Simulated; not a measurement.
# SiLiAl, a composed functional: a self-consistent calculation at fixed positions

Program: an electronic-structure code (development build), plane waves with its own PAW datasets. The cell is a known structure type with other elements put in, at an estimated volume. It was generated, and needn't be a real material.

## Input

Lengths are in Å, energies in eV and positions fractional. Keys for the starting density, mixing and convergence are left out.

```yaml
crystal:
  lattice:
    - [0.0, 2.964957, 2.964957]
    - [2.964957, 0.0, 2.964957]
    - [2.964957, 2.964957, 0.0]
  atoms:
    - { symbol: Si, position: [0.5, 0.5, 0.5] }
    - { symbol: Li, position: [0.75, 0.75, 0.75] }
    - { symbol: Al, position: [0.25, 0.25, 0.25] }
kpoints:
  mp_grid: { grid: [5, 5, 5], shift: [0.0, 0.0, 0.0] }
magnetization:
  spin_polarized: false
scf:
  occupations: { method: fermi_dirac, width: 0.0254 }
  lower_state_search: "off"
hamiltonian:
  pseudopotentials: { kind: paw }
  xc: { exchange: r2scan, correlation: pbesol }
basis:
  ecutwfc: 500
```

## Result

- Free energy: -1390.3715 eV per cell, -463.4572 eV per atom (its zero depends on the PAW datasets)
- Energy extrapolated to zero smearing: -1390.3715 eV per cell
- Valence electrons: 10
- k-points at the start of the run: 10
- Spin: not polarised

Electrons near each atom are the smooth valence density's integral over a sphere (radii in Å: Si 1.40, Li 1.40, Al 1.40). The spheres may overlap, only waves up to 11 Å⁻¹ are summed, and the values aren't ionic charges.

| Atom | Electrons |
|---|---|
| Si 1 | 3.51 |
| Li 2 | 2.88 |
| Al 3 | 2.07 |

Long-wave Fourier components of the smooth valence density, as its integral over the cell times exp(-iG·r), in electrons:

| h k l | d, Å | Re | Im |
|---|---|---|---|
| 0 0 1 | 3.424 | -1.61 | 1.19 |
| 0 1 0 | 3.424 | -1.61 | 1.19 |
| 1 0 0 | 3.424 | -1.61 | 1.19 |
| 1 1 1 | 3.424 | -1.61 | -1.19 |
| 0 1 1 | 2.965 | -1.19 | 0.00 |
| 1 0 1 | 2.965 | -1.19 | 0.00 |
| 1 1 0 | 2.965 | -1.19 | 0.00 |
| 0 1 -1 | 2.096 | 1.46 | 0.00 |
| 1 0 -1 | 2.096 | 1.46 | 0.00 |
| 1 1 2 | 2.096 | 1.46 | 0.00 |
| 1 2 1 | 2.096 | 1.46 | 0.00 |
| 1 -1 0 | 2.096 | 1.46 | 0.00 |
| 2 1 1 | 2.096 | 1.46 | 0.00 |
| 0 1 2 | 1.788 | 0.24 | -1.61 |

This state isn't known to be the ground state.
